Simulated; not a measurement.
# In8Ni2La2, r2SCAN with spin-orbit coupling: a self-consistent calculation at fixed positions

Program: an electronic-structure code (development build), plane waves with its own PAW datasets. The cell is strained, with displaced atoms. It was generated, and needn't be a real material.

## Input

Lengths are in Å, energies in eV and positions fractional. Keys for the starting density, mixing and convergence are left out.

```yaml
crystal:
  lattice:
    - [4.396104, -0.008417, -0.041629]
    - [2.213915, -8.528748, -0.187288]
    - [0.067069, -0.142303, -7.167328]
  atoms:
    - { symbol: In, position: [0.495038, 0.995776, 0.991946] }
    - { symbol: In, position: [0.480166, 0.009839, 0.487942] }
    - { symbol: Ni, position: [0.771478, 0.452272, 0.755447] }
    - { symbol: Ni, position: [0.246425, 0.542665, 0.231907] }
    - { symbol: In, position: [0.297955, 0.390257, 0.952127] }
    - { symbol: In, position: [0.680534, 0.631514, 0.433036] }
    - { symbol: In, position: [0.691087, 0.617763, 0.041984] }
    - { symbol: In, position: [0.29622, 0.369245, 0.563484] }
    - { symbol: La, position: [0.136599, 0.765998, 0.743767] }
    - { symbol: La, position: [0.890565, 0.234185, 0.265578] }
    - { symbol: In, position: [0.920811, 0.153603, 0.746145] }
    - { symbol: In, position: [0.04295, 0.85017, 0.236061] }
kpoints:
  mp_grid: { grid: [4, 2, 3], shift: [0.5, 0.5, 0.5] }
magnetization:
  noncollinear: true
  spin_orbit: true
scf:
  occupations: { method: fermi_dirac }
hamiltonian:
  pseudopotentials: { kind: paw_fr }
  xc: r2scan
basis:
  ecutwfc: 500
```

## Result

- Free energy: -69011.7566 eV per cell, -5750.9797 eV per atom (its zero depends on the PAW datasets)
- Energy extrapolated to zero smearing: -69011.6638 eV per cell
- Valence electrons: 162
- k-points at the start of the run: 12
- Spin: spinor wavefunctions, with every site's spin moment under 0.01 μB

Electrons near each atom are the smooth valence density's integral over a sphere (radii in Å: In 1.40, Ni 1.38, La 1.40). The spheres may overlap, only waves up to 11 Å⁻¹ are summed, and the values aren't ionic charges.

| Atom | Electrons |
|---|---|
| In 1 | 11.49 |
| In 2 | 11.51 |
| Ni 3 | 17.77 |
| Ni 4 | 17.76 |
| In 5 | 11.70 |
| In 6 | 11.57 |
| In 7 | 11.69 |
| In 8 | 11.61 |
| La 9 | 8.19 |
| La 10 | 8.20 |
| In 11 | 11.55 |
| In 12 | 11.53 |

Long-wave Fourier components of the smooth valence density, as its integral over the cell times exp(-iG·r), in electrons:

| h k l | d, Å | Re | Im |
|---|---|---|---|
| 0 1 0 | 8.520 | -28.0 | -0.63 |
| 0 0 1 | 7.162 | 3.04 | 0.06 |
| 0 1 1 | 5.592 | 17.2 | 2.60 |
| 0 1 -1 | 5.379 | -25.6 | 3.84 |
| 0 2 0 | 4.260 | 28.1 | 0.19 |
| 1 1 0 | 4.260 | -2.89 | -1.29 |
| 1 0 0 | 4.253 | -3.30 | -1.12 |
| 0 2 1 | 3.726 | -7.31 | 0.96 |
| 1 1 1 | 3.707 | 22.2 | 2.49 |
| 1 0 1 | 3.670 | -17.5 | 0.69 |
| 1 0 -1 | 3.643 | 17.9 | -1.62 |
| 1 1 -1 | 3.617 | -19.7 | 2.19 |
| 0 2 -1 | 3.599 | 19.4 | 2.39 |
| 0 0 2 | 3.581 | -12.8 | -0.63 |

This state isn't known to be the ground state.
